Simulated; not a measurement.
# Hf2H4, HSE06: a self-consistent calculation at fixed positions

Program: an electronic-structure code (development build), plane waves with its own PAW datasets. The cell is a known structure type with other elements put in, at an estimated volume. It was generated, and needn't be a real material.

## Input

Lengths are in Å, energies in eV and positions fractional. Keys for the starting density, mixing and convergence are left out.

```yaml
crystal:
  lattice:
    - [0.0, 3.235195, 3.235195]
    - [3.235195, 0.0, 3.235195]
    - [3.235195, 3.235195, 0.0]
  atoms:
    - { symbol: Hf, position: [0.0, 0.0, 0.0] }
    - { symbol: Hf, position: [0.25, 0.25, 0.25] }
    - { symbol: H, position: [0.625, 0.625, 0.625] }
    - { symbol: H, position: [0.125, 0.625, 0.625] }
    - { symbol: H, position: [0.625, 0.625, 0.125] }
    - { symbol: H, position: [0.625, 0.125, 0.625] }
kpoints:
  mp_grid: { grid: [3, 3, 3], shift: [0, 0, 0] }
magnetization:
  spin_polarized: false
scf:
  occupations: { method: fermi_dirac }
hamiltonian:
  pseudopotentials: { kind: paw }
  xc: hse06
basis:
  ecutwfc: 420
```

## Result

The hybrid ran on the mesh above. Its free energy and density were then corrected to a 5×5×5 mesh, by adding the change that a PBE run showed between the two meshes.

- Free energy: -31500.4635 eV per cell, -5250.0773 eV per atom (its zero depends on the PAW datasets)
- Valence electrons: 56
- k-points at the start of the run: 4
- Spin: not polarised

Electrons near each atom are the smooth valence density's integral over a sphere (radii in Å: Hf 1.40, H 0.66). The spheres may overlap, only waves up to 11 Å⁻¹ are summed, and the values aren't ionic charges.

| Atom | Electrons |
|---|---|
| Hf 1 | 24.02 |
| Hf 2 | 24.02 |
| H 3 | 0.51 |
| H 4 | 0.51 |
| H 5 | 0.51 |
| H 6 | 0.51 |

Long-wave Fourier components of the smooth valence density, as its integral over the cell times exp(-iG·r), in electrons:

| h k l | d, Å | Re | Im |
|---|---|---|---|
| 0 0 1 | 3.736 | 18.5 | -18.5 |
| 0 1 0 | 3.736 | 18.5 | -18.5 |
| 1 0 0 | 3.736 | 18.5 | -18.5 |
| 1 1 1 | 3.736 | 18.5 | 18.5 |
| 0 1 -1 | 2.288 | 28.0 | 0.00 |
| 1 0 -1 | 2.288 | 28.0 | 0.00 |
| 1 1 2 | 2.288 | 28.0 | 0.00 |
| 1 2 1 | 2.288 | 28.0 | 0.00 |
| 1 -1 0 | 2.288 | 28.0 | 0.00 |
| 2 1 1 | 2.288 | 28.0 | 0.00 |
| 0 1 2 | 1.951 | 12.3 | 12.3 |
| 0 2 1 | 1.951 | 12.3 | 12.3 |
| 1 0 2 | 1.951 | 12.3 | 12.3 |
| 1 1 -1 | 1.951 | 12.3 | -12.3 |

This state isn't known to be the ground state.
